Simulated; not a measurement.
# Te2Tm2, PBE: a self-consistent calculation at fixed positions

Program: an electronic-structure code (development build), plane waves with its own PAW datasets. The cell matches entry 1540127 of the Crystallography Open Database, at 0.998 times its volume per atom.

## Input

Lengths are in Å, energies in eV and positions fractional. Keys for the starting density, mixing and convergence are left out.

```yaml
crystal:
  lattice:
    - [3.022596, 3.022596, 6.04519201]
    - [6.04519201, 3.022596, 3.022596]
    - [3.022596, 6.04519201, 3.022596]
  atoms:
    - { symbol: Te, position: [0.0, 0.0, 0.0], spin: 0.0 }
    - { symbol: Te, position: [0.5, 0.5, 0.5], spin: 0.0 }
    - { symbol: Tm, position: [0.25, 0.25, 0.25], spin: 2.0 }
    - { symbol: Tm, position: [0.75, 0.75, 0.75], spin: 2.0 }
kpoints:
  mp_grid: { grid: [5, 5, 5], shift: [0.5, 0.5, 0.5] }
magnetization:
  spin_polarized: true
scf:
  occupations: { method: fermi_dirac }
hamiltonian:
  pseudopotentials: { kind: paw }
  xc: pbe
basis:
  ecutwfc: 420
```

## Result

- Free energy: -39789.1663 eV per cell, -9947.2916 eV per atom (its zero depends on the PAW datasets)
- Energy extrapolated to zero smearing: -39788.9523 eV per cell
- Valence electrons: 78
- k-points at the start of the run: 63 (the crystal's symmetry wasn't imposed)
- Spin: collinear
- Total spin moment of the cell: about 2.3 μB

Electrons near each atom are the smooth valence density's integral over a sphere (radii in Å: Te 1.40, Tm 1.40). The spheres may overlap, only waves up to 11 Å⁻¹ are summed, and the values aren't ionic charges. The spin moments are the program's own, from other spheres that don't overlap.

| Atom | Electrons | Spin moment, μB |
|---|---|---|
| Te 1 | 14.33 | 0.00 |
| Te 2 | 14.33 | 0.00 |
| Tm 3 | 20.93 | 1.19 |
| Tm 4 | 20.93 | 1.19 |

Long-wave Fourier components of the smooth valence density, as its integral over the cell times exp(-iG·r), in electrons:

| h k l | d, Å | Re | Im |
|---|---|---|---|
| 0 1 1 | 3.490 | -12.8 | 0.00 |
| 1 0 1 | 3.490 | -12.8 | 0.00 |
| 1 1 0 | 3.490 | -12.8 | 0.00 |
| 2 2 2 | 3.490 | -12.8 | 0.00 |
| 2 1 1 | 3.023 | 50.7 | 0.00 |
| 1 1 2 | 3.023 | 50.7 | 0.00 |
| 1 2 1 | 3.023 | 50.7 | 0.00 |
| 1 0 -1 | 2.137 | 37.8 | 0.00 |
| 1 -1 0 | 2.137 | 37.8 | 0.00 |
| 0 1 -1 | 2.137 | 37.8 | 0.00 |
| 3 2 3 | 2.137 | 37.8 | 0.00 |
| 3 3 2 | 2.137 | 37.8 | 0.00 |
| 2 3 3 | 2.137 | 37.8 | 0.00 |
| 2 0 0 | 1.823 | -10.8 | 0.00 |

This state isn't known to be the ground state. An open f shell has many self-consistent states, and a run often ends in a higher one.
